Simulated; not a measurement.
# CdN2ClF, PBE: a self-consistent calculation at fixed positions

Program: an electronic-structure code (development build), plane waves with its own PAW datasets. The cell is a crystal's, with a point defect. It was generated, and needn't be a real material.

## Input

Lengths are in Å, energies in eV and positions fractional. Keys for the starting density, mixing and convergence are left out.

```yaml
crystal:
  lattice:
    - [3.840387, 3.865582, -0.007629]
    - [3.907829, -3.932123, 0.067325]
    - [-0.028901, 0.035803, -3.81739]
  atoms:
    - { symbol: Cd, position: [0.000561, 0.008181, 0.013603] }
    - { symbol: "N", position: [0.253927, 0.745042, 0.003169] }
    - { symbol: "N", position: [0.752584, 0.249603, 0.00302] }
    - { symbol: Cl, position: [0.228955, 0.23087, 0.498517] }
    - { symbol: F, position: [0.769673, 0.772041, 0.50271] }
kpoints:
  mp_grid: { grid: [4, 3, 5], shift: [0.0, 0.0, 0.0] }
magnetization:
  spin_polarized: false
scf:
  occupations: { method: fermi_dirac }
  lower_state_search: "off"
hamiltonian:
  pseudopotentials: { kind: paw }
  xc: pbe
basis:
  ecutwfc: 420
```

## Result

- Free energy: -10897.2457 eV per cell, -2179.4491 eV per atom (its zero depends on the PAW datasets)
- Energy extrapolated to zero smearing: -10897.0704 eV per cell
- Valence electrons: 44
- k-points at the start of the run: 31
- Spin: not polarised

Electrons near each atom are the smooth valence density's integral over a sphere (radii in Å: Cd 1.40, N 1.02, Cl 1.28, F 0.96). The spheres may overlap, only waves up to 11 Å⁻¹ are summed, and the values aren't ionic charges.

| Atom | Electrons |
|---|---|
| Cd 1 | 19.04 |
| N 2 | 4.21 |
| N 3 | 4.29 |
| Cl 4 | 6.04 |
| F 5 | 6.50 |

Long-wave Fourier components of the smooth valence density, as its integral over the cell times exp(-iG·r), in electrons:

| h k l | d, Å | Re | Im |
|---|---|---|---|
| 0 1 0 | 5.542 | 18.7 | 0.06 |
| 1 0 0 | 5.449 | 18.7 | 0.96 |
| 1 -1 0 | 3.898 | 18.4 | 1.16 |
| 1 1 0 | 3.873 | 12.6 | -0.55 |
| 0 0 1 | 3.817 | 12.1 | -1.39 |
| 0 1 -1 | 3.179 | 12.6 | -1.45 |
| 1 0 1 | 3.130 | 12.3 | -3.13 |
| 1 0 -1 | 3.122 | 12.6 | -0.82 |
| 0 1 1 | 3.108 | 12.1 | -3.79 |
| 0 2 0 | 2.771 | -1.17 | -0.90 |
| 1 -1 1 | 2.753 | -1.43 | -0.20 |
| 1 1 -1 | 2.739 | 26.4 | -0.05 |
| 2 0 0 | 2.724 | -1.06 | 0.53 |
| 1 -1 -1 | 2.702 | -1.44 | 1.59 |

This state isn't known to be the ground state.
